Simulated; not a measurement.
# U2Mn4, PBE: a self-consistent calculation at fixed positions

Program: an electronic-structure code (development build), plane waves with its own PAW datasets. The cell matches entry 1522356 of the Crystallography Open Database, at 1.030 times its volume per atom.

## Input

Lengths are in Å, energies in eV and positions fractional. Keys for the starting density, mixing and convergence are left out.

```yaml
crystal:
  lattice:
    - [-2.43221801, 2.6501243, 3.62688988]
    - [2.43221801, -2.6501243, 3.62688988]
    - [2.43221801, 2.6501243, -3.62688988]
  atoms:
    - { symbol: U, position: [0.3845, 0.1345, 0.25], spin: 2.0 }
    - { symbol: U, position: [0.6155, 0.8655, 0.75], spin: 2.0 }
    - { symbol: Mn, position: [0.0, 0.0, 0.5], spin: 4.5 }
    - { symbol: Mn, position: [0.0, 0.5, 0.0], spin: 4.5 }
    - { symbol: Mn, position: [0.5, 0.5, 0.0], spin: 4.5 }
    - { symbol: Mn, position: [0.0, 0.5, 0.5], spin: 4.5 }
kpoints:
  mp_grid: { grid: [4, 5, 5], shift: [0.5, 0.5, 0.5] }
magnetization:
  spin_polarized: true
scf:
  occupations: { method: gaussian, width: 0.0108 }
hamiltonian:
  pseudopotentials: { kind: paw }
  xc: pbe
basis:
  ecutwfc: 420
```

## Result

- Free energy: -43776.3562 eV per cell, -7296.0594 eV per atom (its zero depends on the PAW datasets)
- Energy extrapolated to zero smearing: -43776.3559 eV per cell
- Valence electrons: 88
- k-points at the start of the run: 50
- Spin: collinear
- Total spin moment of the cell: about 3.6 μB

Electrons near each atom are the smooth valence density's integral over a sphere (radii in Å: U 1.40, Mn 1.40). The spheres may overlap, only waves up to 11 Å⁻¹ are summed, and the values aren't ionic charges. The spin moments are the program's own, from other spheres that don't overlap.

| Atom | Electrons | Spin moment, μB |
|---|---|---|
| U 1 | 11.18 | -1.40 |
| U 2 | 11.18 | -1.40 |
| Mn 3 | 14.88 | 1.63 |
| Mn 4 | 14.88 | 1.60 |
| Mn 5 | 14.86 | 1.75 |
| Mn 6 | 14.86 | 1.78 |

Long-wave Fourier components of the smooth valence density, as the integral over the cell of the density times exp(-iG·r), in electrons:

| h k l | d, Å | Re | Im |
|---|---|---|---|
| 0 1 -1 | 4.279 | -11.8 | 0.00 |
| 1 0 0 | 4.279 | 11.8 | 0.00 |
| 0 1 0 | 4.040 | -13.5 | 0.00 |
| 1 0 -1 | 4.040 | -13.5 | 0.00 |
| 1 1 -1 | 3.627 | -1.79 | 0.00 |
| 1 -1 1 | 2.650 | -8.62 | 0.00 |
| 1 1 -2 | 2.549 | 7.78 | 0.00 |
| 0 2 -1 | 2.549 | 7.78 | 0.00 |
| 1 1 0 | 2.549 | -7.77 | 0.00 |
| 2 0 -1 | 2.549 | -7.77 | 0.00 |
| 1 -1 -1 | 2.432 | 6.91 | 0.00 |
| 0 1 -2 | 2.216 | -20.1 | 0.00 |
| 1 0 1 | 2.216 | -20.1 | 0.00 |
| 1 -2 1 | 2.216 | -20.1 | 0.00 |

This state isn't known to be the ground state. An open f shell has many self-consistent states, and a run often ends in a higher one.
